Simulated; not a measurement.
# P2K4Be, PBE: a self-consistent calculation at fixed positions

Program: an electronic-structure code (development build), plane waves with its own PAW datasets. The cell matches entry 8104383 of the Crystallography Open Database, at 0.993 times its volume per atom.

## Input

Lengths are in Å, energies in eV and positions fractional. Keys for the starting density, mixing and convergence are left out.

```yaml
crystal:
  lattice:
    - [5.575298, 0.0, 0.0]
    - [-2.787649, 4.82835, 0.0]
    - [0.0, -3.218897, 8.358288]
  atoms:
    - { symbol: P, position: [0.07885, 0.1577, 0.23655] }
    - { symbol: P, position: [0.92115, 0.8423, 0.76345] }
    - { symbol: K, position: [0.37662, 0.75324, 0.12986] }
    - { symbol: K, position: [0.62338, 0.24676, 0.87014] }
    - { symbol: K, position: [0.20862, 0.41724, 0.62586] }
    - { symbol: K, position: [0.79138, 0.58276, 0.37414] }
    - { symbol: Be, position: [0.0, 0.0, 0.0] }
kpoints:
  mp_grid: { grid: [4, 4, 2], shift: [0.0, 0.0, 0.5] }
magnetization:
  spin_polarized: false
scf:
  occupations: { method: fermi_dirac }
  lower_state_search: "off"
hamiltonian:
  pseudopotentials: { kind: paw }
  xc: pbe
basis:
  ecutwfc: 420
```

## Result

- Free energy: -7758.0253 eV per cell, -1108.2893 eV per atom (its zero depends on the PAW datasets)
- Energy extrapolated to zero smearing: -7758.0251 eV per cell
- Valence electrons: 48
- k-points at the start of the run: 10
- Spin: not polarised

Electrons near each atom are the smooth valence density's integral over a sphere (radii in Å: P 1.39, K 1.40, Be 1.31). The spheres may overlap, only waves up to 11 Å⁻¹ are summed, and the values aren't ionic charges.

| Atom | Electrons |
|---|---|
| P 1 | 4.47 |
| P 2 | 4.47 |
| K 3 | 7.85 |
| K 4 | 7.85 |
| K 5 | 7.84 |
| K 6 | 7.84 |
| Be 7 | 2.21 |

Long-wave Fourier components of the smooth valence density, as its integral over the cell times exp(-iG·r), in electrons:

| h k l | d, Å | Re | Im |
|---|---|---|---|
| 0 0 1 | 8.358 | 2.23 | 0.00 |
| 1 0 0 | 4.741 | 1.46 | 0.00 |
| 1 -1 0 | 4.741 | 1.46 | 0.00 |
| 0 1 -1 | 4.741 | 1.46 | 0.00 |
| 0 1 0 | 4.506 | -6.31 | 0.00 |
| 1 0 -1 | 4.506 | -6.31 | 0.00 |
| 1 -1 1 | 4.506 | -6.31 | 0.00 |
| 0 0 2 | 4.179 | -6.42 | 0.00 |
| 1 0 1 | 3.825 | -7.39 | 0.00 |
| 1 -1 -1 | 3.825 | -7.39 | 0.00 |
| 0 1 -2 | 3.825 | -7.39 | 0.00 |
| 0 1 1 | 3.478 | 16.4 | 0.00 |
| 1 0 -2 | 3.478 | 16.4 | 0.00 |
| 1 -1 2 | 3.478 | 16.4 | 0.00 |

This state isn't known to be the ground state.
